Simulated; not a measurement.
# STh, a composed functional: a self-consistent calculation at fixed positions

Program: an electronic-structure code (development build), plane waves with its own PAW datasets. The cell is a known structure type with other elements put in, then strained and with its atoms displaced. It was generated, and needn't be a real material.

## Input

Lengths are in Å, energies in eV and positions fractional. Keys for the starting density, mixing and convergence are left out.

```yaml
crystal:
  lattice:
    - [-0.027984, 2.823702, 2.793617]
    - [2.747916, 0.006076, 2.759556]
    - [2.771238, 2.812963, -0.017246]
  atoms:
    - { symbol: S, position: [0.443513, 0.516536, 0.516709] }
    - { symbol: Th, position: [0.001146, 0.945307, 0.035683] }
kpoints:
  mp_grid: { grid: [3, 4, 3], shift: [0, 0, 0] }
magnetization:
  spin_polarized: false
scf:
  occupations: { method: fermi_dirac, width: 0.0613 }
hamiltonian:
  pseudopotentials: { kind: paw }
  xc:
    exchange: pbe
    correlation: pbe
    exx: { coeff: 0.148, omega: 0.203 }
basis:
  ecutwfc: 420
```

## Result

The hybrid ran on the mesh above. Its free energy and density were then corrected to a 6×6×6 mesh, by adding the change that a PBE run showed between the two meshes.

- Free energy: -14140.7594 eV per cell, -7070.3797 eV per atom (its zero depends on the PAW datasets)
- Valence electrons: 18
- k-points at the start of the run: 19
- Spin: not polarised

Electrons near each atom are the smooth valence density's integral over a sphere (radii in Å: S 1.32, Th 1.40). The spheres may overlap, only waves up to 11 Å⁻¹ are summed, and the values aren't ionic charges.

| Atom | Electrons |
|---|---|
| S 1 | 5.74 |
| Th 2 | 8.70 |

Long-wave Fourier components of the smooth valence density, as its integral over the cell times exp(-iG·r), in electrons:

| h k l | d, Å | Re | Im |
|---|---|---|---|
| 1 0 0 | 3.251 | 1.65 | -1.11 |
| 0 0 1 | 3.235 | 1.34 | -0.68 |
| 1 1 1 | 3.208 | 1.40 | 0.05 |
| 0 1 0 | 3.198 | 1.15 | 1.80 |
| 1 0 1 | 2.815 | 5.48 | -0.18 |
| 1 1 0 | 2.785 | 5.25 | 1.63 |
| 0 1 1 | 2.773 | 5.37 | -0.10 |
| 2 1 1 | 1.986 | 1.67 | 0.51 |
| 1 0 -1 | 1.983 | 1.66 | 0.58 |
| 1 -1 0 | 1.977 | 1.59 | 0.06 |
| 1 1 2 | 1.974 | 1.70 | -0.07 |
| 0 1 -1 | 1.974 | 1.59 | 0.49 |
| 1 2 1 | 1.947 | 1.52 | 0.40 |
| 2 0 1 | 1.700 | 0.07 | -0.20 |

This state isn't known to be the ground state.
